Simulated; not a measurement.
# Ru2Ge2, PBE: a self-consistent calculation at fixed positions

Program: an electronic-structure code (development build), plane waves with its own PAW datasets. The cell is a crystal's, with a point defect. It was generated, and needn't be a real material.

## Input

Lengths are in Å, energies in eV and positions fractional. Keys for the starting density, mixing and convergence are left out.

```yaml
crystal:
  lattice:
    - [-0.015049, 4.284684, -0.010531]
    - [4.308006, -0.015049, 0.022979]
    - [2.119467, 2.147196, -5.009179]
  atoms:
    - { symbol: Ru, position: [0.762573, 0.261006, 0.484294] }
    - { symbol: Ru, position: [0.275475, 0.776716, 0.482691] }
    - { symbol: Ge, position: [0.363291, 0.392096, 0.242043] }
    - { symbol: Ge, position: [0.622398, 0.640506, 0.746339] }
kpoints:
  mp_grid: { grid: [5, 5, 4], shift: [0.5, 0.5, 0.0] }
magnetization:
  spin_polarized: false
scf:
  occupations: { method: fermi_dirac }
  lower_state_search: "off"
hamiltonian:
  pseudopotentials: { kind: paw }
  xc: pbe
basis:
  ecutwfc: 420
```

## Result

- Free energy: -20345.7641 eV per cell, -5086.4410 eV per atom (its zero depends on the PAW datasets)
- Energy extrapolated to zero smearing: -20345.6685 eV per cell
- Valence electrons: 60
- k-points at the start of the run: 51
- Spin: not polarised

Electrons near each atom are the smooth valence density's integral over a sphere (radii in Å: Ru 1.40, Ge 1.40). The spheres may overlap, only waves up to 11 Å⁻¹ are summed, and the values aren't ionic charges.

| Atom | Electrons |
|---|---|
| Ru 1 | 15.11 |
| Ru 2 | 15.10 |
| Ge 3 | 13.30 |
| Ge 4 | 13.16 |

Long-wave Fourier components of the smooth valence density, as the integral over the cell of the density times exp(-iG·r), in electrons:

| h k l | d, Å | Re | Im |
|---|---|---|---|
| 0 0 1 | 5.015 | -25.9 | -2.72 |
| 0 1 0 | 3.974 | -14.4 | 1.46 |
| 1 0 1 | 3.947 | -15.3 | -1.32 |
| 0 1 1 | 3.943 | -16.7 | 1.05 |
| 1 0 0 | 3.933 | -16.0 | -0.56 |
| 1 -1 0 | 3.048 | -0.28 | 2.91 |
| 1 1 1 | 3.027 | 0.22 | 2.21 |
| 0 1 -1 | 2.655 | 11.5 | -1.55 |
| 1 0 2 | 2.642 | 11.4 | 1.39 |
| 1 0 -1 | 2.630 | 13.6 | -0.06 |
| 0 1 2 | 2.628 | 13.1 | -0.29 |
| 1 -1 1 | 2.618 | 17.5 | 1.84 |
| 1 1 0 | 2.596 | 15.6 | -3.88 |
| 1 -1 -1 | 2.592 | 16.1 | -1.78 |

This state isn't known to be the ground state.
